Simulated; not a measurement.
# Mn2Ca2Ge2, PBE0: a self-consistent calculation at fixed positions

Program: an electronic-structure code (development build), plane waves with its own PAW datasets. The cell is strained, with displaced atoms. It was generated, and needn't be a real material.

## Input

Lengths are in Å, energies in eV and positions fractional. Keys for the starting density, mixing and convergence are left out.

```yaml
crystal:
  lattice:
    - [4.091876, -0.122108, -0.08317]
    - [-0.122108, 4.218511, -0.007102]
    - [-0.142943, -0.012206, 7.714944]
  atoms:
    - { symbol: Mn, position: [0.956509, 0.04713, 0.009552], spin: 3.15 }
    - { symbol: Mn, position: [0.527715, 0.483857, 0.006038], spin: 3.15 }
    - { symbol: Ca, position: [0.487071, 0.991989, 0.673488], spin: 0.0 }
    - { symbol: Ca, position: [0.995645, 0.52238, 0.323048], spin: 0.0 }
    - { symbol: Ge, position: [0.490404, 0.98815, 0.222648], spin: 0.0 }
    - { symbol: Ge, position: [0.994641, 0.527246, 0.767325], spin: 0.0 }
  symmetry: { detect: false, time_reversal: true }
kpoints:
  mp_grid: { grid: [3, 3, 1], shift: [0, 0, 0] }
magnetization:
  spin_polarized: true
scf:
  occupations: { method: methfessel_paxton, width: 0.0714 }
hamiltonian:
  pseudopotentials: { kind: paw }
  xc: pbe0
basis:
  ecutwfc: 420
```

## Result

The hybrid ran on the mesh above. Its free energy and density were then corrected to a 5×4×3 mesh, by adding the change that a PBE run showed between the two meshes.

- Free energy: -20026.6547 eV per cell, -3337.7758 eV per atom (its zero depends on the PAW datasets)
- Valence electrons: 78
- k-points at the start of the run: 5
- Spin: collinear
- Total spin moment of the cell: about 0.0 μB

Electrons near each atom are the smooth valence density's integral over a sphere (radii in Å: Mn 1.40, Ca 1.40, Ge 1.40). The spheres may overlap, only waves up to 11 Å⁻¹ are summed, and the values aren't ionic charges. The spin moments are the program's own, from other spheres that don't overlap.

| Atom | Electrons | Spin moment, μB |
|---|---|---|
| Mn 1 | 14.12 | -4.13 |
| Mn 2 | 14.11 | 4.16 |
| Ca 3 | 8.45 | 0.00 |
| Ca 4 | 8.46 | 0.00 |
| Ge 5 | 13.13 | 0.00 |
| Ge 6 | 13.03 | -0.01 |

Long-wave Fourier components of the smooth valence density, as the integral over the cell of the density times exp(-iG·r), in electrons:

| h k l | d, Å | Re | Im |
|---|---|---|---|
| 0 0 1 | 7.710 | 23.7 | -1.33 |
| 0 1 0 | 4.213 | -0.27 | -0.63 |
| 1 0 0 | 4.084 | -0.23 | 4.71 |
| 0 0 2 | 3.855 | -6.05 | -3.83 |
| 0 1 -1 | 3.705 | 0.85 | 5.28 |
| 0 1 1 | 3.689 | -0.68 | -14.8 |
| 1 0 -1 | 3.669 | -0.71 | -4.49 |
| 1 0 1 | 3.552 | -0.92 | 14.7 |
| 1 -1 0 | 3.023 | -11.8 | -0.19 |
| 1 0 -2 | 2.860 | -0.53 | -8.57 |
| 0 1 -2 | 2.851 | 0.84 | 7.33 |
| 1 1 0 | 2.850 | -9.24 | -1.03 |
| 1 -1 -1 | 2.839 | 18.6 | 3.70 |
| 0 1 2 | 2.837 | -0.98 | -20.8 |

This state isn't known to be the ground state. The atoms' spin moments are those before the correction to the finer mesh.
